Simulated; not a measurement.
# Sn4Sr8, LDA: a self-consistent calculation at fixed positions

Program: an electronic-structure code (development build), plane waves with its own PAW datasets. The cell matches entry 1528200 of the Crystallography Open Database, at 1.044 times its volume per atom.

## Input

Lengths are in Å, energies in eV and positions fractional. Keys for the starting density, mixing and convergence are left out.

```yaml
crystal:
  lattice:
    - [8.52450107, 0.0, 0.0]
    - [0.0, 5.45641119, 0.0]
    - [0.0, 0.0, 10.22493714]
  atoms:
    - { symbol: Sn, position: [0.2512, 0.25, 0.1068] }
    - { symbol: Sn, position: [0.2488, 0.75, 0.6068] }
    - { symbol: Sn, position: [0.7512, 0.25, 0.3932] }
    - { symbol: Sn, position: [0.7488, 0.75, 0.8932] }
    - { symbol: Sr, position: [0.6561, 0.25, 0.0723] }
    - { symbol: Sr, position: [0.8439, 0.75, 0.5723] }
    - { symbol: Sr, position: [0.1561, 0.25, 0.4277] }
    - { symbol: Sr, position: [0.3439, 0.75, 0.9277] }
    - { symbol: Sr, position: [0.5213, 0.25, 0.6808] }
    - { symbol: Sr, position: [0.9787, 0.75, 0.1808] }
    - { symbol: Sr, position: [0.0213, 0.25, 0.8192] }
    - { symbol: Sr, position: [0.4787, 0.75, 0.3192] }
kpoints:
  mp_grid: { grid: [2, 4, 2], shift: [0.5, 0.5, 0.0] }
magnetization:
  spin_polarized: false
scf:
  occupations: { method: fermi_dirac, width: 0.0133 }
  lower_state_search: "off"
hamiltonian:
  pseudopotentials: { kind: paw }
  xc: lda
basis:
  ecutwfc: 420
```

## Result

- Free energy: -51080.4611 eV per cell, -4256.7051 eV per atom (its zero depends on the PAW datasets)
- Energy extrapolated to zero smearing: -51080.4611 eV per cell
- Valence electrons: 136
- k-points at the start of the run: 4
- Spin: not polarised

Electrons near each atom are the smooth valence density's integral over a sphere (radii in Å: Sn 1.40, Sr 1.40). The spheres may overlap, only waves up to 11 Å⁻¹ are summed, and the values aren't ionic charges.

| Atom | Electrons |
|---|---|
| Sn 1 | 12.29 |
| Sn 2 | 12.29 |
| Sn 3 | 12.29 |
| Sn 4 | 12.29 |
| Sr 5 | 8.03 |
| Sr 6 | 8.03 |
| Sr 7 | 8.03 |
| Sr 8 | 8.03 |
| Sr 9 | 7.97 |
| Sr 10 | 7.97 |
| Sr 11 | 7.97 |
| Sr 12 | 7.97 |

Long-wave Fourier components of the smooth valence density, as its integral over the cell times exp(-iG·r), in electrons:

| h k l | d, Å | Re | Im |
|---|---|---|---|
| 1 0 1 | 6.548 | -3.01 | 0.00 |
| 1 0 -1 | 6.548 | -3.01 | 0.00 |
| 0 0 2 | 5.112 | 9.70 | 0.00 |
| 0 1 1 | 4.814 | -15.0 | 0.00 |
| 0 1 -1 | 4.814 | 15.0 | 0.00 |
| 1 0 2 | 4.384 | -22.1 | 0.00 |
| 1 0 -2 | 4.384 | 22.1 | 0.00 |
| 2 0 0 | 4.262 | -27.5 | 0.00 |
| 1 1 1 | 4.192 | -15.4 | 0.00 |
| 1 1 -1 | 4.192 | -15.4 | 0.00 |
| 1 -1 1 | 4.192 | 15.4 | 0.00 |
| 1 -1 -1 | 4.192 | 15.4 | 0.00 |
| 2 0 1 | 3.934 | -3.63 | 0.00 |
| 2 0 -1 | 3.934 | 3.63 | 0.00 |

This state isn't known to be the ground state.
